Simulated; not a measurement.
# NaO2Ni, r2SCANh: a self-consistent calculation at fixed positions

Program: an electronic-structure code (development build), plane waves with its own PAW datasets. The cell is a known structure type with other elements put in, then strained and with its atoms displaced. It was generated, and needn't be a real material.

## Input

Lengths are in Å, energies in eV and positions fractional. Keys for the starting density, mixing and convergence are left out.

```yaml
crystal:
  lattice:
    - [3.048354, -0.00907, 0.00604]
    - [-1.532032, 2.645573, -0.025026]
    - [0.015331, -1.803153, 5.090997]
  atoms:
    - { symbol: Na, position: [0.957503, 0.96106, 0.988233] }
    - { symbol: O, position: [0.254255, 0.48557, 0.703925] }
    - { symbol: O, position: [0.737887, 0.445705, 0.251903] }
    - { symbol: Ni, position: [0.501811, 0.00347, 0.510335], spin: 2.0 }
kpoints:
  mp_grid: { grid: [4, 4, 2], shift: [0, 0, 0] }
magnetization:
  spin_polarized: true
scf:
  occupations: { method: fermi_dirac }
hamiltonian:
  pseudopotentials: { kind: paw }
  xc: r2scanh
basis:
  ecutwfc: 500
```

## Result

The hybrid ran on the mesh above. Its free energy and density were then corrected to a 7×7×4 mesh, by adding the change that an r2SCAN run showed between the two meshes.

- Free energy: -8469.0157 eV per cell, -2117.2539 eV per atom (its zero depends on the PAW datasets)
- Valence electrons: 39
- k-points at the start of the run: 20
- Spin: collinear
- Total spin moment of the cell: about 1.0 μB

Electrons near each atom are the smooth valence density's integral over a sphere (radii in Å: Na 1.40, O 0.95, Ni 1.38). The spheres may overlap, only waves up to 11 Å⁻¹ are summed, and the values aren't ionic charges. The spin moments are the program's own, from other spheres that don't overlap.

| Atom | Electrons | Spin moment, μB |
|---|---|---|
| Na 1 | 8.79 | 0.00 |
| O 2 | 5.69 | -0.02 |
| O 3 | 5.59 | -0.26 |
| Ni 4 | 17.58 | 1.24 |

Long-wave Fourier components of the smooth valence density, as its integral over the cell times exp(-iG·r), in electrons:

| h k l | d, Å | Re | Im |
|---|---|---|---|
| 0 0 1 | 5.076 | -9.64 | 1.37 |
| 0 1 -1 | 2.609 | -4.07 | 0.73 |
| 1 -1 0 | 2.603 | -6.78 | 0.18 |
| 1 0 0 | 2.593 | -6.82 | 1.74 |
| 0 0 2 | 2.538 | 11.0 | -2.76 |
| 1 -1 1 | 2.509 | 10.7 | 0.32 |
| 1 0 -1 | 2.493 | 10.6 | 2.71 |
| 0 1 0 | 2.482 | 10.6 | -0.43 |
| 0 1 -2 | 2.187 | 23.0 | 1.39 |
| 1 -1 -1 | 2.161 | 22.9 | -1.58 |
| 1 0 1 | 2.161 | 22.8 | 2.10 |
| 1 -1 2 | 2.010 | -2.97 | 2.34 |
| 1 0 -2 | 1.997 | -3.10 | -1.13 |
| 0 1 1 | 1.979 | -5.17 | 2.58 |

This state isn't known to be the ground state.
